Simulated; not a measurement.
# MgCu, r2SCAN0: a self-consistent calculation at fixed positions

Program: an electronic-structure code (development build), plane waves with its own PAW datasets. The cell is a crystal's, with a point defect. It was generated, and needn't be a real material.

## Input

Lengths are in Å, energies in eV and positions fractional. Keys for the starting density, mixing and convergence are left out.

```yaml
crystal:
  lattice:
    - [0.071479, 3.149495, 3.092021]
    - [3.165615, 0.045777, 3.117724]
    - [3.14708, 3.156662, 0.064312]
  atoms:
    - { symbol: Mg, position: [0.481572, 0.472114, 0.521569] }
    - { symbol: Cu, position: [0.366716, 0.209523, 0.210016], spin: 1.0 }
kpoints:
  mp_grid: { grid: [3, 3, 3], shift: [0, 0, 0] }
magnetization:
  spin_polarized: true
scf:
  occupations: { method: gaussian, width: 0.0706 }
hamiltonian:
  pseudopotentials: { kind: paw }
  xc: r2scan0
basis:
  ecutwfc: 500
```

## Result

The hybrid ran on the mesh above. Its free energy and density were then corrected to a 5×5×5 mesh, by adding the change that an r2SCAN run showed between the two meshes.

- Free energy: -8553.3528 eV per cell, -4276.6764 eV per atom (its zero depends on the PAW datasets)
- Valence electrons: 29
- k-points at the start of the run: 14
- Spin: collinear, with every site's spin moment under 0.01 μB

Electrons near each atom are the smooth valence density's integral over a sphere (radii in Å: Mg 1.40, Cu 1.40). The spheres may overlap, only waves up to 11 Å⁻¹ are summed, and the values aren't ionic charges.

| Atom | Electrons |
|---|---|
| Mg 1 | 8.84 |
| Cu 2 | 18.31 |

Long-wave Fourier components of the smooth valence density, as its integral over the cell times exp(-iG·r), in electrons:

| h k l | d, Å | Re | Im |
|---|---|---|---|
| 1 1 1 | 3.658 | -3.91 | 14.2 |
| 0 1 0 | 3.588 | -3.47 | -16.5 |
| 0 0 1 | 3.558 | -3.52 | -14.1 |
| 1 0 0 | 3.548 | -18.0 | -12.5 |
| 1 0 1 | 3.130 | -6.04 | 6.76 |
| 0 1 1 | 3.119 | -5.86 | -6.94 |
| 1 1 0 | 3.072 | -6.29 | 8.87 |
| 1 1 2 | 2.228 | 18.5 | 0.42 |
| 1 2 1 | 2.221 | 18.2 | 2.32 |
| 2 1 1 | 2.206 | 13.0 | -8.48 |
| 1 -1 0 | 2.191 | 12.9 | -10.6 |
| 0 1 -1 | 2.179 | 18.0 | 1.89 |
| 1 0 -1 | 2.158 | 12.6 | -8.62 |
| 1 2 2 | 1.905 | -2.43 | -11.7 |

This state isn't known to be the ground state.
